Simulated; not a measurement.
# Nb2Cr4, PBEsol: a self-consistent calculation at fixed positions

Program: an electronic-structure code (development build), plane waves with its own PAW datasets. The cell is a crystal's, with a point defect. It was generated, and needn't be a real material.

## Input

Lengths are in Å, energies in eV and positions fractional. Keys for the starting density, mixing and convergence are left out.

```yaml
crystal:
  lattice:
    - [0.022175, 3.472403, 3.492377]
    - [3.469069, 0.068151, 3.446401]
    - [3.574124, 3.531483, -0.036905]
  atoms:
    - { symbol: Nb, position: [0.052749, 0.010545, 0.951431] }
    - { symbol: Cr, position: [0.222778, 0.262991, 0.252086] }
    - { symbol: Cr, position: [0.666694, 0.606245, 0.603592] }
    - { symbol: Cr, position: [0.13004, 0.667353, 0.610573] }
    - { symbol: Cr, position: [0.607472, 0.641553, 0.112445] }
    - { symbol: Nb, position: [0.591971, 0.160277, 0.645042] }
kpoints:
  mp_grid: { grid: [5, 5, 5], shift: [0.0, 0.5, 0.0] }
magnetization:
  spin_polarized: false
scf:
  occupations: { method: gaussian, width: 0.0124 }
  lower_state_search: "off"
hamiltonian:
  pseudopotentials: { kind: paw }
  xc: pbesol
basis:
  ecutwfc: 420
```

## Result

- Free energy: -22384.8090 eV per cell, -3730.8015 eV per atom (its zero depends on the PAW datasets)
- Energy extrapolated to zero smearing: -22384.8087 eV per cell
- Valence electrons: 82
- k-points at the start of the run: 63
- Spin: not polarised

Electrons near each atom are the smooth valence density's integral over a sphere (radii in Å: Nb 1.40, Cr 1.40). The spheres may overlap, only waves up to 11 Å⁻¹ are summed, and the values aren't ionic charges.

| Atom | Electrons |
|---|---|
| Nb 1 | 11.44 |
| Cr 2 | 13.33 |
| Cr 3 | 14.00 |
| Cr 4 | 14.02 |
| Cr 5 | 13.91 |
| Nb 6 | 12.13 |

Long-wave Fourier components of the smooth valence density, as its integral over the cell times exp(-iG·r), in electrons:

| h k l | d, Å | Re | Im |
|---|---|---|---|
| 0 0 1 | 4.105 | -6.08 | 5.40 |
| 1 1 1 | 4.048 | -7.67 | -1.96 |
| 1 0 0 | 4.013 | -3.80 | -0.48 |
| 0 1 0 | 3.944 | -8.45 | 5.91 |
| 0 1 1 | 3.508 | 1.24 | 0.52 |
| 1 1 0 | 3.487 | -1.23 | -6.70 |
| 1 0 1 | 3.466 | -5.50 | 0.45 |
| 1 1 2 | 2.512 | 10.6 | -3.12 |
| 1 0 -1 | 2.503 | 8.69 | -2.32 |
| 2 1 1 | 2.462 | 10.1 | 5.82 |
| 0 1 -1 | 2.454 | 15.3 | -3.36 |
| 1 2 1 | 2.444 | 15.4 | -3.69 |
| 1 -1 0 | 2.422 | 15.3 | -4.60 |
| 0 1 2 | 2.147 | 13.1 | 24.1 |

This state isn't known to be the ground state.
